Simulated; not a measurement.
# Cr2F4H2, r2SCAN +U: a self-consistent calculation at fixed positions

Program: an electronic-structure code (development build), plane waves with its own PAW datasets. The cell is a known structure type with other elements put in, at an estimated volume. It was generated, and needn't be a real material.

## Input

Lengths are in Å, energies in eV and positions fractional. Keys for the starting density, mixing and convergence are left out.

```yaml
crystal:
  lattice:
    - [-4.0720442, 0.0, 0.0]
    - [0.0, 0.0, 3.21975539]
    - [0.0, 6.52368871, 1.60987819]
  atoms:
    - { symbol: Cr, position: [0.75, 0.19, 0.62] }
    - { symbol: Cr, position: [0.25, 0.81, 0.38] }
    - { symbol: F, position: [0.75, 0.81, 0.38] }
    - { symbol: F, position: [0.25, 0.19, 0.62] }
    - { symbol: F, position: [0.75, 0.577, 0.846] }
    - { symbol: F, position: [0.25, 0.423, 0.154] }
    - { symbol: H, position: [0.0, 0.0, 0.0] }
    - { symbol: H, position: [0.5, 0.0, 0.0] }
kpoints:
  mp_grid: { grid: [5, 6, 3], shift: [0.0, 0.0, 0.0] }
magnetization:
  spin_polarized: true
scf:
  occupations: { method: tetrahedron }
hamiltonian:
  pseudopotentials: { kind: paw }
  xc: r2scan
  hubbard:
    projectors: all-electron-ortho-atomic
    sites: [{ species: Cr, l: d, u_eff: 6.94 }]
basis:
  ecutwfc: 500
```

## Result

- Free energy: -10030.0231 eV per cell, -1253.7529 eV per atom (its zero depends on the PAW datasets)
- Valence electrons: 58
- k-points at the start of the run: 46 (the crystal's symmetry wasn't imposed)
- Spin: collinear
- Total spin moment of the cell: about 0.0 μB

Electrons near each atom are the smooth valence density's integral over a sphere (radii in Å: Cr 1.40, F 0.96, H 0.66). The spheres may overlap, only waves up to 11 Å⁻¹ are summed, and the values aren't ionic charges. The spin moments are the program's own, from other spheres that don't overlap.

| Atom | Electrons | Spin moment, μB |
|---|---|---|
| Cr 1 | 13.06 | 3.20 |
| Cr 2 | 13.06 | -3.20 |
| F 3 | 6.80 | 0.02 |
| F 4 | 6.80 | -0.02 |
| F 5 | 6.70 | 0.01 |
| F 6 | 6.70 | -0.01 |
| H 7 | 0.47 | 0.56 |
| H 8 | 0.47 | -0.56 |

Long-wave Fourier components of the smooth valence density, as its integral over the cell times exp(-iG·r), in electrons:

| h k l | d, Å | Re | Im |
|---|---|---|---|
| 0 0 1 | 6.524 | -18.2 | 0.00 |
| 1 0 1 | 3.454 | -15.5 | 0.00 |
| 1 0 -1 | 3.454 | 15.5 | 0.00 |
| 0 0 2 | 3.262 | -0.85 | 0.00 |
| 0 1 1 | 3.126 | 2.29 | 0.00 |
| 0 1 0 | 3.126 | 2.29 | 0.00 |
| 0 1 2 | 2.588 | -24.3 | 0.00 |
| 0 1 -1 | 2.588 | -24.3 | 0.00 |
| 1 0 2 | 2.546 | -2.40 | 0.00 |
| 1 0 -2 | 2.546 | 2.40 | 0.00 |
| 1 1 1 | 2.480 | -1.59 | 0.00 |
| 1 -1 -1 | 2.480 | 1.59 | 0.00 |
| 1 1 0 | 2.480 | 1.59 | 0.00 |
| 1 -1 0 | 2.480 | -1.59 | 0.00 |

This state isn't known to be the ground state.
